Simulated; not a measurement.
# Si2ErAu2, r2SCAN: a self-consistent calculation at fixed positions

Program: an electronic-structure code (development build), plane waves with its own PAW datasets. The cell is a known structure type with other elements put in, at an estimated volume. It was generated, and needn't be a real material.

## Input

Lengths are in Å, energies in eV and positions fractional. Keys for the starting density, mixing and convergence are left out.

```yaml
crystal:
  lattice:
    - [0.0, 4.170092, 0.0]
    - [4.170092, 0.0, 0.0]
    - [2.085046, 2.085046, -5.205545]
  atoms:
    - { symbol: Si, position: [0.382, 0.382, 0.236] }
    - { symbol: Si, position: [0.618, 0.618, 0.764] }
    - { symbol: Er, position: [0.0, 0.0, 0.0] }
    - { symbol: Au, position: [0.75, 0.25, 0.5] }
    - { symbol: Au, position: [0.25, 0.75, 0.5] }
kpoints:
  mp_grid: { grid: [5, 5, 4], shift: [0.0, 0.0, 0.5] }
magnetization:
  spin_polarized: false
scf:
  occupations: { method: fermi_dirac, width: 0.1338 }
  lower_state_search: standard
hamiltonian:
  pseudopotentials: { kind: paw }
  xc: r2scan
basis:
  ecutwfc: 500
```

## Result

- Free energy: -39704.6852 eV per cell, -7940.9370 eV per atom (its zero depends on the PAW datasets)
- Energy extrapolated to zero smearing: -39704.3940 eV per cell
- Valence electrons: 68
- k-points at the start of the run: 50 (the crystal's symmetry wasn't imposed)
- Spin: not polarised

Electrons near each atom are the smooth valence density's integral over a sphere (radii in Å: Si 1.40, Er 1.40, Au 1.40). The spheres may overlap, only waves up to 11 Å⁻¹ are summed, and the values aren't ionic charges.

| Atom | Electrons |
|---|---|
| Si 1 | 3.65 |
| Si 2 | 3.65 |
| Er 3 | 19.93 |
| Au 4 | 18.16 |
| Au 5 | 18.16 |

Long-wave Fourier components of the smooth valence density, as the integral over the cell of the density times exp(-iG·r), in electrons:

| h k l | d, Å | Re | Im |
|---|---|---|---|
| 0 0 1 | 5.205 | -12.8 | 0.00 |
| 0 1 0 | 3.871 | 13.9 | 0.00 |
| 0 1 1 | 3.871 | 13.9 | 0.00 |
| 1 0 0 | 3.871 | 13.9 | 0.00 |
| 1 0 1 | 3.871 | 13.9 | 0.00 |
| 1 1 1 | 2.949 | -6.76 | 0.00 |
| 1 -1 0 | 2.949 | -6.77 | 0.00 |
| 0 1 2 | 2.667 | 14.2 | 0.00 |
| 0 1 -1 | 2.667 | 14.2 | 0.00 |
| 1 0 2 | 2.667 | 14.2 | 0.00 |
| 1 0 -1 | 2.667 | 14.2 | 0.00 |
| 0 0 2 | 2.603 | 32.1 | 0.00 |
| 1 1 0 | 2.566 | 33.1 | 0.00 |
| 1 1 2 | 2.566 | 33.1 | 0.00 |

This state isn't known to be the ground state. Spin polarisation was switched off, and a magnetic state may lie much lower.
